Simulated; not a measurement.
# C2H4Cl2F2, PBEsol: a self-consistent calculation at fixed positions

Program: an electronic-structure code (development build), plane waves with its own PAW datasets. The cell is a slab in vacuum. It was generated, and needn't be a real material.

## Input

Lengths are in Å, energies in eV and positions fractional. Keys for the starting density, mixing and convergence are left out.

```yaml
crystal:
  lattice:
    - [4.187662, 0.0, 0.0]
    - [0.336774, 5.038808, 0.0]
    - [0.0, 0.0, 22.55191233]
  atoms:
    - { symbol: C, position: [0.858967, 0.219903, 0.43550749] }
    - { symbol: C, position: [0.333714, 0.228403, 0.61218185] }
    - { symbol: H, position: [0.603682, 0.184938, 0.42405316] }
    - { symbol: H, position: [0.090205, 0.268356, 0.62309183] }
    - { symbol: H, position: [0.889062, 0.405808, 0.45630888] }
    - { symbol: H, position: [0.378804, 0.040044, 0.59078645] }
    - { symbol: Cl, position: [0.981857, 0.956698, 0.48554181] }
    - { symbol: Cl, position: [0.480506, 0.485268, 0.56240449] }
    - { symbol: F, position: [0.044616, 0.215516, 0.38439501] }
    - { symbol: F, position: [0.537518, 0.709376, 0.37690817] }
kpoints:
  mp_grid: { grid: [4, 4, 1], shift: [0.0, 0.5, 0.0] }
magnetization:
  spin_polarized: false
scf:
  occupations: { method: fermi_dirac }
  lower_state_search: "off"
hamiltonian:
  pseudopotentials: { kind: paw }
  xc: pbesol
efield:
  axis: 3
  dipole_correction: true
basis:
  ecutwfc: 420
```

## Result

- Free energy: -4273.0623 eV per cell, -427.3062 eV per atom (its zero depends on the PAW datasets)
- Energy extrapolated to zero smearing: -4272.8892 eV per cell
- Valence electrons: 40
- k-points at the start of the run: 8
- Spin: not polarised

Electrons near each atom are the smooth valence density's integral over a sphere (radii in Å: C 1.06, H 0.66, Cl 1.28, F 0.96). The spheres may overlap, only waves up to 11 Å⁻¹ are summed, and the values aren't ionic charges.

| Atom | Electrons |
|---|---|
| C 1 | 4.63 |
| C 2 | 4.02 |
| H 3 | 0.81 |
| H 4 | 0.90 |
| H 5 | 0.90 |
| H 6 | 0.87 |
| Cl 7 | 6.29 |
| Cl 8 | 6.17 |
| F 9 | 6.76 |
| F 10 | 6.38 |

Long-wave Fourier components of the smooth valence density, as its integral over the cell times exp(-iG·r), in electrons:

| h k l | d, Å | Re | Im |
|---|---|---|---|
| 0 0 1 | 22.552 | -33.4 | -6.10 |
| 0 0 2 | 11.276 | 17.1 | 8.76 |
| 0 0 3 | 7.517 | 0.76 | -6.62 |
| 0 0 4 | 5.638 | -12.2 | 1.19 |
| 0 1 0 | 5.039 | 0.99 | -7.52 |
| 0 1 1 | 4.918 | 0.42 | 4.47 |
| 0 1 -1 | 4.918 | -2.87 | 8.08 |
| 0 1 2 | 4.600 | 0.10 | 0.49 |
| 0 1 -2 | 4.600 | 3.58 | -6.52 |
| 0 0 5 | 4.510 | 13.4 | 4.15 |
| 0 1 3 | 4.186 | -2.68 | -5.93 |
| 0 1 -3 | 4.186 | -2.50 | 3.86 |
| 1 0 0 | 4.178 | 0.28 | -0.60 |
| 1 0 1 | 4.108 | 2.56 | -3.38 |

This state isn't known to be the ground state.
